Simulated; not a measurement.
# N6Mg6B2, a composed functional: a self-consistent calculation at fixed positions

Program: an electronic-structure code (development build), plane waves with its own PAW datasets. The cell is strained, with displaced atoms. It was generated, and needn't be a real material.

## Input

Lengths are in Å, energies in eV and positions fractional. Keys for the starting density, mixing and convergence are left out.

```yaml
crystal:
  lattice:
    - [1.764898, 3.062843, 0.001192]
    - [-1.771736, 3.066796, -0.003134]
    - [0.019572, -0.005072, 15.982095]
  atoms:
    - { symbol: "N", position: [0.338847, 0.336654, 0.252708] }
    - { symbol: "N", position: [0.664856, 0.676251, 0.750413] }
    - { symbol: "N", position: [0.010055, 0.989889, 0.085787] }
    - { symbol: "N", position: [0.003369, 0.013534, 0.584198] }
    - { symbol: "N", position: [0.000384, 0.029091, 0.418854] }
    - { symbol: "N", position: [0.006423, 0.00856, 0.918211] }
    - { symbol: Mg, position: [0.323404, 0.355741, 0.12185] }
    - { symbol: Mg, position: [0.678667, 0.647028, 0.625753] }
    - { symbol: Mg, position: [0.33882, 0.322998, 0.3747] }
    - { symbol: Mg, position: [0.664813, 0.675579, 0.878987] }
    - { symbol: Mg, position: [0.028914, 0.000405, 0.251277] }
    - { symbol: Mg, position: [0.991538, 0.995223, 0.747721] }
    - { symbol: B, position: [0.014231, 0.999109, 0.996826] }
    - { symbol: B, position: [0.99545, 0.003286, 0.501724] }
kpoints:
  mp_grid: { grid: [6, 6, 2], shift: [0.5, 0.0, 0.0] }
magnetization:
  spin_polarized: false
scf:
  occupations: { method: fermi_dirac }
  lower_state_search: "off"
hamiltonian:
  pseudopotentials: { kind: paw }
  xc: { exchange: { slater: 0.77, rpbe: 0.23 }, correlation: pbe }
basis:
  ecutwfc: 420
```

## Result

- Free energy: -13923.7174 eV per cell, -994.5512 eV per atom (its zero depends on the PAW datasets)
- Energy extrapolated to zero smearing: -13923.7173 eV per cell
- Valence electrons: 96
- k-points at the start of the run: 36
- Spin: not polarised

Electrons near each atom are the smooth valence density's integral over a sphere (radii in Å: N 1.02, Mg 1.40, B 1.15). The spheres may overlap, only waves up to 11 Å⁻¹ are summed, and the values aren't ionic charges.

| Atom | Electrons |
|---|---|
| N 1 | 4.91 |
| N 2 | 4.90 |
| N 3 | 5.03 |
| N 4 | 5.15 |
| N 5 | 5.13 |
| N 6 | 5.24 |
| Mg 7 | 9.50 |
| Mg 8 | 9.55 |
| Mg 9 | 9.59 |
| Mg 10 | 9.46 |
| Mg 11 | 9.62 |
| Mg 12 | 9.62 |
| B 13 | 4.44 |
| B 14 | 4.49 |

Long-wave Fourier components of the smooth valence density, as its integral over the cell times exp(-iG·r), in electrons:

| h k l | d, Å | Re | Im |
|---|---|---|---|
| 0 0 1 | 15.982 | 0.01 | 0.03 |
| 0 0 2 | 7.991 | -12.9 | -0.12 |
| 0 0 3 | 5.327 | 1.55 | 0.20 |
| 0 0 4 | 3.995 | -11.9 | 0.52 |
| 0 0 5 | 3.196 | -2.46 | 0.37 |
| 0 1 0 | 3.066 | 12.5 | -0.57 |
| 1 1 0 | 3.065 | 13.3 | -1.87 |
| 1 0 0 | 3.060 | 13.5 | -1.28 |
| 0 1 -1 | 3.013 | 22.9 | 1.70 |
| 1 1 -1 | 3.010 | -21.9 | 1.26 |
| 0 1 1 | 3.010 | -23.6 | 2.39 |
| 1 1 1 | 3.010 | 21.6 | 0.57 |
| 1 0 1 | 3.007 | -25.5 | -0.35 |
| 1 0 -1 | 3.005 | 25.0 | -1.14 |

This state isn't known to be the ground state.
